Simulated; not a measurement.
# Sb4Nb5Pd4, r2SCAN: a self-consistent calculation at fixed positions

Program: an electronic-structure code (development build), plane waves with its own PAW datasets. The cell is a known structure type with other elements put in, then strained and with its atoms displaced. It was generated, and needn't be a real material.

## Input

Lengths are in Å, energies in eV and positions fractional. Keys for the starting density, mixing and convergence are left out.

```yaml
crystal:
  lattice:
    - [-0.020653, 0.036856, 3.896635]
    - [5.364979, -5.463926, 1.869]
    - [5.327864, 5.406158, -1.925971]
  atoms:
    - { symbol: Sb, position: [0.247768, 0.82012, 0.303561] }
    - { symbol: Sb, position: [0.071089, 0.681373, 0.82487] }
    - { symbol: Sb, position: [0.746665, 0.18442, 0.690303] }
    - { symbol: Sb, position: [0.920455, 0.312962, 0.186762] }
    - { symbol: Nb, position: [0.373142, 0.929534, 0.682558], spin: 1.0 }
    - { symbol: Nb, position: [0.312943, 0.306851, 0.933427], spin: 1.0 }
    - { symbol: Nb, position: [0.62207, 0.066546, 0.299859], spin: 1.0 }
    - { symbol: Nb, position: [0.674821, 0.687818, 0.076487], spin: 1.0 }
    - { symbol: Pd, position: [0.116735, 0.301522, 0.515095], spin: 1.0 }
    - { symbol: Pd, position: [0.422422, 0.474237, 0.294872], spin: 1.0 }
    - { symbol: Pd, position: [0.886998, 0.711944, 0.486066], spin: 1.0 }
    - { symbol: Pd, position: [0.588461, 0.521068, 0.701143], spin: 1.0 }
    - { symbol: Nb, position: [0.006687, 0.006583, 0.997368], spin: 1.0 }
kpoints:
  mp_grid: { grid: [5, 3, 3], shift: [0.5, 0.0, 0.0] }
magnetization:
  spin_polarized: true
scf:
  occupations: { method: fermi_dirac }
hamiltonian:
  pseudopotentials: { kind: paw }
  xc: r2scan
basis:
  ecutwfc: 500
```

## Result

- Free energy: -76760.4051 eV per cell, -5904.6465 eV per atom (its zero depends on the PAW datasets)
- Energy extrapolated to zero smearing: -76760.3022 eV per cell
- Valence electrons: 197
- k-points at the start of the run: 23
- Spin: collinear, with every site's spin moment under 0.01 μB

Electrons near each atom are the smooth valence density's integral over a sphere (radii in Å: Sb 1.40, Nb 1.40, Pd 1.40). The spheres may overlap, only waves up to 11 Å⁻¹ are summed, and the values aren't ionic charges.

| Atom | Electrons |
|---|---|
| Sb 1 | 13.67 |
| Sb 2 | 13.65 |
| Sb 3 | 13.64 |
| Sb 4 | 13.78 |
| Nb 5 | 11.24 |
| Nb 6 | 11.32 |
| Nb 7 | 11.32 |
| Nb 8 | 11.34 |
| Pd 9 | 17.63 |
| Pd 10 | 17.68 |
| Pd 11 | 17.60 |
| Pd 12 | 17.64 |
| Nb 13 | 11.43 |

Long-wave Fourier components of the smooth valence density, as its integral over the cell times exp(-iG·r), in electrons:

| h k l | d, Å | Re | Im |
|---|---|---|---|
| 0 1 0 | 7.675 | -17.9 | -0.82 |
| 0 0 1 | 7.595 | -16.9 | -1.52 |
| 0 1 -1 | 5.452 | 7.46 | 0.14 |
| 0 1 1 | 5.346 | 5.93 | -1.14 |
| 0 2 0 | 3.838 | -17.9 | 1.75 |
| 0 0 2 | 3.797 | -18.7 | -2.16 |
| 1 0 0 | 3.691 | 4.74 | 0.27 |
| 1 0 -1 | 3.673 | 5.23 | -1.96 |
| 1 1 0 | 3.648 | 9.44 | -0.56 |
| 1 1 -1 | 3.647 | 10.6 | 0.22 |
| 0 2 -1 | 3.453 | -10.2 | -4.41 |
| 0 1 -2 | 3.430 | 19.2 | 1.01 |
| 0 2 1 | 3.398 | 24.7 | -3.69 |
| 0 1 2 | 3.377 | -5.22 | 0.36 |

This state isn't known to be the ground state.
